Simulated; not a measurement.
# CaO, PBE with spin-orbit coupling: a self-consistent calculation at fixed positions

Program: an electronic-structure code (development build), plane waves with its own PAW datasets. The cell matches entry 9006731 of the Crystallography Open Database, at 1.041 times its volume per atom.

## Input

Lengths are in Å, energies in eV and positions fractional. Keys for the starting density, mixing and convergence are left out.

```yaml
crystal:
  lattice:
    - [0.0, 2.4386137, 2.4386137]
    - [2.4386137, 0.0, 2.4386137]
    - [2.4386137, 2.4386137, 0.0]
  atoms:
    - { symbol: Ca, position: [0.0, 0.0, 0.0] }
    - { symbol: O, position: [0.5, 0.5, 0.5] }
kpoints:
  mp_grid: { grid: [6, 6, 6], shift: [0.0, 0.0, 0.0] }
magnetization:
  noncollinear: true
  spin_orbit: true
scf:
  occupations: { method: fermi_dirac, width: 0.0164 }
hamiltonian:
  pseudopotentials: { kind: paw_fr }
  xc: pbe
basis:
  ecutwfc: 420
```

## Result

- Free energy: -2387.7540 eV per cell, -1193.8770 eV per atom (its zero depends on the PAW datasets)
- Energy extrapolated to zero smearing: -2387.7540 eV per cell
- Valence electrons: 16
- k-points at the start of the run: 16
- Spin: spinor wavefunctions, with every site's spin moment under 0.01 μB

Electrons near each atom are the smooth valence density's integral over a sphere (radii in Å: Ca 1.40, O 0.95). The spheres may overlap, only waves up to 11 Å⁻¹ are summed, and the values aren't ionic charges.

| Atom | Electrons |
|---|---|
| Ca 1 | 8.60 |
| O 2 | 5.64 |

Long-wave Fourier components of the smooth valence density, as its integral over the cell times exp(-iG·r), in electrons:

| h k l | d, Å | Re | Im |
|---|---|---|---|
| 0 0 1 | 2.816 | 0.98 | 0.00 |
| 0 1 0 | 2.816 | 0.98 | 0.00 |
| 1 0 0 | 2.816 | 0.98 | 0.00 |
| 1 1 1 | 2.816 | 0.98 | 0.00 |
| 0 1 1 | 2.439 | 8.54 | 0.00 |
| 1 0 1 | 2.439 | 8.54 | 0.00 |
| 1 1 0 | 2.439 | 8.54 | 0.00 |
| 0 1 -1 | 1.724 | 5.08 | 0.00 |
| 1 0 -1 | 1.724 | 5.08 | 0.00 |
| 1 1 2 | 1.724 | 5.08 | 0.00 |
| 1 -1 0 | 1.724 | 5.08 | 0.00 |
| 1 2 1 | 1.724 | 5.08 | 0.00 |
| 2 1 1 | 1.724 | 5.08 | 0.00 |
| 0 1 2 | 1.470 | 0.24 | 0.00 |

This state isn't known to be the ground state.
